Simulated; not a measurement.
# La6Ge3Mg3O18, a composed functional: a self-consistent calculation at fixed positions

Program: an electronic-structure code (development build), plane waves with its own PAW datasets. The cell is a slab in vacuum. It was generated, and needn't be a real material.

## Input

Lengths are in Å, energies in eV and positions fractional. Keys for the starting density, mixing and convergence are left out.

```yaml
crystal:
  lattice:
    - [5.436995, 0.0, 0.0]
    - [2.612848, -4.766799, 0.0]
    - [0.0, 0.0, 29.73942144]
  atoms:
    - { symbol: La, position: [0.864435, 0.874422, 0.32104995] }
    - { symbol: La, position: [0.236991, 0.197887, 0.47330485] }
    - { symbol: La, position: [0.58232, 0.541279, 0.62593698] }
    - { symbol: Ge, position: [0.512521, 0.541696, 0.28581592] }
    - { symbol: Ge, position: [0.890625, 0.874012, 0.43597341] }
    - { symbol: Ge, position: [0.261813, 0.200577, 0.59049519] }
    - { symbol: Mg, position: [0.202733, 0.216687, 0.36094678] }
    - { symbol: Mg, position: [0.571935, 0.53801, 0.51190764] }
    - { symbol: Mg, position: [0.925855, 0.884683, 0.66532328] }
    - { symbol: O, position: [0.985262, 0.087926, 0.39917377] }
    - { symbol: O, position: [0.344176, 0.422051, 0.55146129] }
    - { symbol: O, position: [0.71559, 0.740539, 0.70507759] }
    - { symbol: O, position: [0.891759, 0.340139, 0.31122022] }
    - { symbol: O, position: [0.271704, 0.680952, 0.4663291] }
    - { symbol: O, position: [0.603813, 0.023572, 0.618099] }
    - { symbol: O, position: [0.392194, 0.808632, 0.32664091] }
    - { symbol: O, position: [0.730796, 0.173069, 0.47811655] }
    - { symbol: O, position: [0.107782, 0.480617, 0.63223275] }
    - { symbol: O, position: [0.529981, 0.057979, 0.40776619] }
    - { symbol: O, position: [0.901584, 0.386819, 0.56140093] }
    - { symbol: O, position: [0.254864, 0.726044, 0.71418408] }
    - { symbol: O, position: [0.014395, 0.598977, 0.39059978] }
    - { symbol: O, position: [0.373106, 0.919743, 0.54322269] }
    - { symbol: O, position: [0.731807, 0.274272, 0.70035311] }
    - { symbol: O, position: [0.447782, 0.307511, 0.32150162] }
    - { symbol: O, position: [0.793474, 0.660576, 0.47296663] }
    - { symbol: O, position: [0.156424, 0.991763, 0.6249684] }
    - { symbol: La, position: [0.547442, 0.521137, 0.39556677] }
    - { symbol: La, position: [0.905917, 0.88038, 0.55009492] }
    - { symbol: La, position: [0.251895, 0.205584, 0.70333259] }
kpoints:
  mp_grid: { grid: [4, 4, 1], shift: [0.5, 0.5, 0.0] }
magnetization:
  spin_polarized: false
scf:
  occupations: { method: fermi_dirac }
  lower_state_search: "off"
hamiltonian:
  pseudopotentials: { kind: paw }
  xc:
    exchange: { pbe: { weight: 1.0, kappa: 0.988, mu: 0.1282 } }
    correlation: lda
efield:
  axis: 3
  dipole_correction: true
basis:
  ecutwfc: 420
```

## Result

- Free energy: -66216.5991 eV per cell, -2207.2200 eV per atom (its zero depends on the PAW datasets)
- Energy extrapolated to zero smearing: -66216.5288 eV per cell
- Valence electrons: 246
- k-points at the start of the run: 8
- Spin: not polarised

Electrons near each atom are the smooth valence density's integral over a sphere (radii in Å: La 1.40, Ge 1.40, Mg 1.40, O 0.95). The spheres may overlap, only waves up to 11 Å⁻¹ are summed, and the values aren't ionic charges.

| Atom | Electrons |
|---|---|
| La 1 | 8.14 |
| La 2 | 8.19 |
| La 3 | 8.18 |
| Ge 4 | 14.00 |
| Ge 5 | 14.59 |
| Ge 6 | 14.97 |
| Mg 7 | 9.84 |
| Mg 8 | 10.04 |
| Mg 9 | 9.70 |
| O 10 | 5.81 |
| O 11 | 5.78 |
| O 12 | 5.45 |
| O 13 | 5.67 |
| O 14 | 5.74 |
| O 15 | 5.80 |
| O 16 | 5.80 |
| O 17 | 5.77 |
| O 18 | 5.79 |
| O 19 | 5.78 |
| O 20 | 5.76 |
| O 21 | 5.42 |
| O 22 | 5.78 |
| O 23 | 5.76 |
| O 24 | 5.49 |
| O 25 | 5.80 |
| O 26 | 5.78 |
| O 27 | 5.82 |
| La 28 | 8.21 |
| La 29 | 8.15 |
| La 30 | 8.06 |

Long-wave Fourier components of the smooth valence density, as its integral over the cell times exp(-iG·r), in electrons:

| h k l | d, Å | Re | Im |
|---|---|---|---|
| 0 0 1 | 29.739 | -168 | -0.78 |
| 0 0 2 | 14.870 | 21.3 | 1.11 |
| 0 0 3 | 9.913 | 50.3 | -0.16 |
| 0 0 4 | 7.435 | -19.6 | -1.19 |
| 0 0 5 | 5.948 | -21.2 | -0.55 |
| 0 0 6 | 4.957 | 7.12 | 6.69 |
| 1 0 0 | 4.768 | -4.22 | -3.24 |
| 0 1 0 | 4.767 | -0.51 | -2.04 |
| 1 0 1 | 4.708 | 5.56 | 12.1 |
| 1 0 -1 | 4.708 | -8.72 | -7.21 |
| 0 1 1 | 4.707 | -3.39 | 14.5 |
| 0 1 -1 | 4.707 | -5.35 | -8.91 |
| 1 1 0 | 4.678 | 3.96 | 2.53 |
| 1 1 1 | 4.621 | 1.81 | -17.1 |

This state isn't known to be the ground state.
